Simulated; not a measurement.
# S2Sn2, BLYP: a self-consistent calculation at fixed positions

Program: an electronic-structure code (development build), plane waves with its own PAW datasets. The cell is a known structure type with other elements put in, then strained and with its atoms displaced. It was generated, and needn't be a real material.

## Input

Lengths are in Å, energies in eV and positions fractional. Keys for the starting density, mixing and convergence are left out.

```yaml
crystal:
  lattice:
    - [1.898597, 3.399594, 0.015868]
    - [-1.989274, 3.451946, -0.012069]
    - [0.089172, -2.279218, 8.341232]
  atoms:
    - { symbol: S, position: [0.615371, 0.61464, 0.844461] }
    - { symbol: S, position: [0.853541, 0.884108, 0.54113] }
    - { symbol: Sn, position: [0.994309, 0.994286, 0.96154] }
    - { symbol: Sn, position: [0.124132, 0.221196, 0.321067] }
kpoints:
  mp_grid: { grid: [5, 5, 2], shift: [0.5, 0.5, 0.5] }
magnetization:
  spin_polarized: false
scf:
  occupations: { method: fermi_dirac }
  lower_state_search: "off"
hamiltonian:
  pseudopotentials: { kind: paw }
  xc: blyp
basis:
  ecutwfc: 420
```

## Result

- Free energy: -13894.0476 eV per cell, -3473.5119 eV per atom (its zero depends on the PAW datasets)
- Energy extrapolated to zero smearing: -13894.0169 eV per cell
- Valence electrons: 40
- k-points at the start of the run: 25
- Spin: not polarised

Electrons near each atom are the smooth valence density's integral over a sphere (radii in Å: S 1.32, Sn 1.40). The spheres may overlap, only waves up to 11 Å⁻¹ are summed, and the values aren't ionic charges.

| Atom | Electrons |
|---|---|
| S 1 | 5.43 |
| S 2 | 5.08 |
| Sn 3 | 12.37 |
| Sn 4 | 12.05 |

Long-wave Fourier components of the smooth valence density, as its integral over the cell times exp(-iG·r), in electrons:

| h k l | d, Å | Re | Im |
|---|---|---|---|
| 0 0 1 | 8.342 | 4.57 | -2.58 |
| 0 0 2 | 4.171 | 4.73 | 14.2 |
| 1 1 -1 | 3.393 | 16.3 | -7.98 |
| 0 1 0 | 3.383 | 10.6 | -4.23 |
| 1 0 0 | 3.318 | 14.6 | -1.33 |
| 0 1 -1 | 3.309 | 14.5 | 3.98 |
| 1 1 0 | 3.304 | 3.99 | -6.73 |
| 1 0 -1 | 3.219 | 10.6 | 6.74 |
| 1 1 -2 | 3.002 | 1.21 | 7.42 |
| 0 1 1 | 2.986 | -4.83 | 2.36 |
| 1 0 1 | 2.964 | -4.27 | -2.80 |
| 0 1 -2 | 2.839 | 3.20 | 3.84 |
| 1 1 1 | 2.828 | 5.28 | 5.54 |
| 0 0 3 | 2.781 | 9.27 | 8.81 |

This state isn't known to be the ground state.
